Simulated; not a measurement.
# Pd4As4Se4, a composed functional: a self-consistent calculation at fixed positions

Program: an electronic-structure code (development build), plane waves with its own PAW datasets. The cell is disordered. It was generated, and needn't be a real material.

## Input

Lengths are in Å, energies in eV and positions fractional. Keys for the starting density, mixing and convergence are left out.

```yaml
crystal:
  lattice:
    - [5.604342, -0.400626, 0.238011]
    - [-0.520072, 6.663396, -1.52389]
    - [1.084966, -1.547875, 6.772713]
  atoms:
    - { symbol: Pd, position: [0.02489, 0.127443, 0.54737] }
    - { symbol: Pd, position: [0.729838, 0.321656, 0.963678] }
    - { symbol: Pd, position: [0.936647, 0.750405, 0.172196] }
    - { symbol: Pd, position: [0.224458, 0.210348, 0.919397] }
    - { symbol: As, position: [0.52012, 0.200827, 0.540385] }
    - { symbol: As, position: [0.864178, 0.156218, 0.216129] }
    - { symbol: As, position: [0.614089, 0.513881, 0.407626] }
    - { symbol: As, position: [0.000943, 0.522808, 0.554532] }
    - { symbol: Se, position: [0.331967, 0.839663, 0.590887] }
    - { symbol: Se, position: [0.345771, 0.662499, 0.85318] }
    - { symbol: Se, position: [0.73906, 0.875147, 0.73748] }
    - { symbol: Se, position: [0.358745, 0.605967, 0.192569] }
kpoints:
  mp_grid: { grid: [4, 3, 3], shift: [0.5, 0.0, 0.0] }
magnetization:
  spin_polarized: false
scf:
  occupations: { method: fermi_dirac, width: 0.1071 }
  lower_state_search: "off"
hamiltonian:
  pseudopotentials: { kind: paw }
  xc: { exchange: r2scan, correlation: pbe }
basis:
  ecutwfc: 500
```

## Result

- Free energy: -69301.8569 eV per cell, -5775.1547 eV per atom (its zero depends on the PAW datasets)
- Energy extrapolated to zero smearing: -69301.7354 eV per cell
- Valence electrons: 196
- k-points at the start of the run: 18
- Spin: not polarised

Electrons near each atom are the smooth valence density's integral over a sphere (radii in Å: Pd 1.40, As 1.40, Se 1.40). The spheres may overlap, only waves up to 11 Å⁻¹ are summed, and the values aren't ionic charges.

| Atom | Electrons |
|---|---|
| Pd 1 | 17.19 |
| Pd 2 | 17.14 |
| Pd 3 | 17.08 |
| Pd 4 | 17.21 |
| As 5 | 13.93 |
| As 6 | 13.99 |
| As 7 | 14.13 |
| As 8 | 13.95 |
| Se 9 | 15.21 |
| Se 10 | 14.97 |
| Se 11 | 15.00 |
| Se 12 | 15.06 |

Long-wave Fourier components of the smooth valence density, as its integral over the cell times exp(-iG·r), in electrons:

| h k l | d, Å | Re | Im |
|---|---|---|---|
| 0 0 1 | 6.233 | -11.4 | 9.47 |
| 0 1 0 | 6.141 | -7.77 | -2.99 |
| 0 1 -1 | 5.753 | -11.0 | -21.1 |
| 1 0 0 | 5.484 | 4.73 | 3.03 |
| 1 0 1 | 4.490 | 15.1 | -12.7 |
| 1 -1 1 | 4.477 | -1.04 | 0.86 |
| 1 -1 0 | 4.242 | -0.47 | 12.1 |
| 1 1 0 | 3.955 | 30.2 | -5.85 |
| 1 0 -1 | 3.824 | -13.2 | 9.18 |
| 0 1 1 | 3.669 | -5.24 | 14.1 |
| 1 1 -1 | 3.603 | -1.69 | 33.2 |
| 0 1 -2 | 3.422 | -26.0 | -24.3 |
| 0 2 -1 | 3.376 | -8.79 | 11.0 |
| 1 -1 2 | 3.233 | -12.9 | -16.7 |

This state isn't known to be the ground state.
